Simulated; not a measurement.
# Bi2O2Cl2, r2SCAN: a self-consistent calculation at fixed positions

Program: an electronic-structure code (development build), plane waves with its own PAW datasets. The cell is a known structure type with other elements put in, then strained and with its atoms displaced. It was generated, and needn't be a real material.

## Input

Lengths are in Å, energies in eV and positions fractional. Keys for the starting density, mixing and convergence are left out.

```yaml
crystal:
  lattice:
    - [4.094458, 0.076285, 0.029569]
    - [0.076285, 4.173223, 0.094506]
    - [0.050058, 0.159991, 6.752004]
  atoms:
    - { symbol: Bi, position: [0.99408, 0.466024, 0.16772] }
    - { symbol: Bi, position: [0.515093, 0.997653, 0.820123] }
    - { symbol: O, position: [0.956734, 0.982128, 0.005197] }
    - { symbol: O, position: [0.488556, 0.513879, 0.009144] }
    - { symbol: Cl, position: [0.984646, 0.449141, 0.61782] }
    - { symbol: Cl, position: [0.499111, 0.980659, 0.361289] }
kpoints:
  mp_grid: { grid: [5, 4, 3], shift: [0.0, 0.0, 0.0] }
magnetization:
  spin_polarized: false
scf:
  occupations: { method: methfessel_paxton, width: 0.2898 }
  lower_state_search: "off"
hamiltonian:
  pseudopotentials: { kind: paw }
  xc: r2scan
basis:
  ecutwfc: 500
```

## Result

- Free energy: -28128.9333 eV per cell, -4688.1556 eV per atom (its zero depends on the PAW datasets)
- Energy extrapolated to zero smearing: -28128.9333 eV per cell
- Valence electrons: 56
- k-points at the start of the run: 31
- Spin: not polarised

Electrons near each atom are the smooth valence density's integral over a sphere (radii in Å: Bi 1.40, O 0.95, Cl 1.28). The spheres may overlap, only waves up to 11 Å⁻¹ are summed, and the values aren't ionic charges.

| Atom | Electrons |
|---|---|
| Bi 1 | 12.52 |
| Bi 2 | 12.49 |
| O 3 | 5.66 |
| O 4 | 5.65 |
| Cl 5 | 6.22 |
| Cl 6 | 6.23 |

Long-wave Fourier components of the smooth valence density, as its integral over the cell times exp(-iG·r), in electrons:

| h k l | d, Å | Re | Im |
|---|---|---|---|
| 0 0 1 | 6.746 | 14.6 | -0.67 |
| 0 1 0 | 4.168 | 0.45 | -1.94 |
| 1 0 0 | 4.092 | -0.19 | 2.78 |
| 0 1 1 | 3.621 | -0.68 | 10.9 |
| 1 0 1 | 3.520 | -0.63 | -8.46 |
| 1 0 -1 | 3.478 | 0.79 | 10.8 |
| 0 1 -1 | 3.475 | 0.14 | -9.09 |
| 0 0 2 | 3.373 | -0.79 | -1.67 |
| 1 1 0 | 2.974 | -13.2 | -1.56 |
| 1 -1 0 | 2.868 | -12.6 | 4.60 |
| 1 1 1 | 2.765 | 4.46 | 1.76 |
| 0 1 2 | 2.683 | -4.20 | 18.4 |
| 1 1 -1 | 2.680 | 7.12 | 2.36 |
| 1 -1 -1 | 2.661 | 5.64 | 1.91 |

This state isn't known to be the ground state.
